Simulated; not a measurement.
# Mg8O7, PBE: a self-consistent calculation at fixed positions

Program: an electronic-structure code (development build), plane waves with its own PAW datasets. The cell is a crystal's, with a point defect. It was generated, and needn't be a real material.

## Input

Lengths are in Å, energies in eV and positions fractional. Keys for the starting density, mixing and convergence are left out.

```yaml
crystal:
  lattice:
    - [0.0, 4.19299814, 4.19299814]
    - [4.19299814, 0.0, 4.19299814]
    - [4.19299814, 4.19299814, 0.0]
  atoms:
    - { symbol: Mg, position: [0.0, 0.0, 0.0] }
    - { symbol: Mg, position: [0.014977953, 0.014977953, 0.485022047], spin: 0.167 }
    - { symbol: Mg, position: [0.014977953, 0.485022047, 0.014977953], spin: 0.167 }
    - { symbol: Mg, position: [0.014977953, 0.485022047, 0.485022047], spin: 0.167 }
    - { symbol: Mg, position: [0.485022047, 0.014977953, 0.014977953], spin: 0.167 }
    - { symbol: Mg, position: [0.485022047, 0.014977953, 0.485022047], spin: 0.167 }
    - { symbol: Mg, position: [0.485022047, 0.485022047, 0.014977953], spin: 0.167 }
    - { symbol: Mg, position: [0.5, 0.5, 0.5] }
    - { symbol: O, position: [0.25, 0.25, 0.25] }
    - { symbol: O, position: [0.25, 0.25, 0.75] }
    - { symbol: O, position: [0.25, 0.75, 0.25] }
    - { symbol: O, position: [0.25, 0.75, 0.75] }
    - { symbol: O, position: [0.75, 0.25, 0.25] }
    - { symbol: O, position: [0.75, 0.25, 0.75] }
    - { symbol: O, position: [0.75, 0.75, 0.25] }
kpoints:
  mp_grid: { grid: [4, 4, 4], shift: [0.0, 0.0, 0.0] }
magnetization:
  spin_polarized: true
scf:
  occupations: { method: gaussian, width: 0.0135 }
hamiltonian:
  pseudopotentials: { kind: paw }
  xc: pbe
basis:
  ecutwfc: 420
total_charge: 1
```

## Result

- Free energy: -19391.6021 eV per cell, -1292.7735 eV per atom (its zero depends on the PAW datasets)
- Energy extrapolated to zero smearing: -19391.6021 eV per cell
- Valence electrons: 121
- k-points at the start of the run: 8
- Spin: collinear
- Total spin moment of the cell: about 0.7 μB

Electrons near each atom are the smooth valence density's integral over a sphere (radii in Å: Mg 1.40, O 0.95). The spheres may overlap, only waves up to 11 Å⁻¹ are summed, and the values aren't ionic charges. The spin moments are the program's own, from other spheres that don't overlap.

| Atom | Electrons | Spin moment, μB |
|---|---|---|
| Mg 1 | 9.75 | 0.00 |
| Mg 2 | 9.73 | 0.01 |
| Mg 3 | 9.73 | 0.01 |
| Mg 4 | 9.73 | 0.01 |
| Mg 5 | 9.73 | 0.01 |
| Mg 6 | 9.73 | 0.01 |
| Mg 7 | 9.73 | 0.01 |
| Mg 8 | 9.75 | 0.00 |
| O 9 | 5.90 | 0.00 |
| O 10 | 5.77 | 0.02 |
| O 11 | 5.77 | 0.02 |
| O 12 | 5.77 | 0.02 |
| O 13 | 5.77 | 0.02 |
| O 14 | 5.77 | 0.02 |
| O 15 | 5.77 | 0.02 |

Long-wave Fourier components of the smooth valence density, as its integral over the cell times exp(-iG·r), in electrons:

| h k l | d, Å | Re | Im |
|---|---|---|---|
| 0 0 1 | 4.842 | 0.00 | -10.2 |
| 0 1 0 | 4.842 | 0.00 | -10.2 |
| 1 0 0 | 4.842 | 0.00 | -10.2 |
| 1 1 1 | 4.842 | 0.00 | 10.2 |
| 0 1 1 | 4.193 | 5.09 | 0.00 |
| 1 0 1 | 4.193 | 5.09 | 0.00 |
| 1 1 0 | 4.193 | 5.09 | 0.00 |
| 0 1 -1 | 2.965 | -3.98 | 0.00 |
| 1 0 -1 | 2.965 | -3.98 | 0.00 |
| 1 1 2 | 2.965 | -3.98 | 0.00 |
| 1 2 1 | 2.965 | -3.98 | 0.00 |
| 1 -1 0 | 2.965 | -3.98 | 0.00 |
| 2 1 1 | 2.965 | -3.98 | 0.00 |
| 1 1 -1 | 2.529 | 0.00 | -2.82 |

This state isn't known to be the ground state.
